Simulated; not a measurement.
# Cd2Pd2, PBE: a self-consistent calculation at fixed positions

Program: an electronic-structure code (development build), plane waves with its own PAW datasets. The cell is strained, with displaced atoms. It was generated, and needn't be a real material.

## Input

Lengths are in Å, energies in eV and positions fractional. Keys for the starting density, mixing and convergence are left out.

```yaml
crystal:
  lattice:
    - [3.023336, -0.004184, -3.632514]
    - [0.007265, 3.053162, 0.009546]
    - [3.044394, 0.018714, 3.650073]
  atoms:
    - { symbol: Cd, position: [0.006198, 0.997946, 0.009897] }
    - { symbol: Cd, position: [0.483926, 0.003859, 0.49622] }
    - { symbol: Pd, position: [0.999607, 0.493289, 0.503269], spin: 1, spin_axis: [1.0, 0.0, 0.0] }
    - { symbol: Pd, position: [0.493715, 0.511803, 0.006846], spin: 1, spin_axis: [1.0, 0.0, 0.0] }
kpoints:
  mp_grid: { grid: [4, 6, 4], shift: [0.5, 0.5, 0.5] }
magnetization:
  noncollinear: true
  spin_orbit: false
  spin_spiral: { q: [0.002, 0.008, 0.236] }
scf:
  occupations: { method: methfessel_paxton, width: 0.1803 }
hamiltonian:
  pseudopotentials: { kind: paw }
  xc: pbe
basis:
  ecutwfc: 420
```

## Result

- Free energy: -30456.1976 eV per cell, -7614.0494 eV per atom (its zero depends on the PAW datasets)
- Energy extrapolated to zero smearing: -30456.1968 eV per cell
- Valence electrons: 76
- k-points at the start of the run: 48
- Spin: spinor wavefunctions, with every site's spin moment under 0.01 μB

Electrons near each atom are the smooth valence density's integral over a sphere (radii in Å: Cd 1.40, Pd 1.40). The spheres may overlap, only waves up to 11 Å⁻¹ are summed, and the values aren't ionic charges.

| Atom | Electrons |
|---|---|
| Cd 1 | 18.91 |
| Cd 2 | 18.91 |
| Pd 3 | 17.29 |
| Pd 4 | 17.29 |

Long-wave Fourier components of the smooth valence density, as its integral over the cell times exp(-iG·r), in electrons:

| h k l | d, Å | Re | Im |
|---|---|---|---|
| 0 0 1 | 4.675 | -0.04 | -1.77 |
| 1 0 0 | 4.648 | 0.08 | -2.89 |
| 1 0 -1 | 3.641 | 3.49 | 0.11 |
| 0 1 0 | 3.053 | 3.61 | 0.22 |
| 1 0 1 | 3.034 | 3.40 | 0.57 |
| 0 1 1 | 2.565 | 0.05 | 0.82 |
| 1 -1 0 | 2.552 | 0.02 | -0.55 |
| 1 1 0 | 2.551 | 0.04 | -2.02 |
| 0 1 -1 | 2.547 | -0.03 | 2.41 |
| 1 -1 -1 | 2.347 | 40.1 | 2.48 |
| 0 0 2 | 2.337 | 40.0 | -1.99 |
| 1 1 -1 | 2.332 | 40.0 | 1.64 |
| 2 0 0 | 2.324 | 39.6 | 2.10 |
| 1 0 -2 | 2.258 | 0.04 | -0.39 |

This state isn't known to be the ground state.
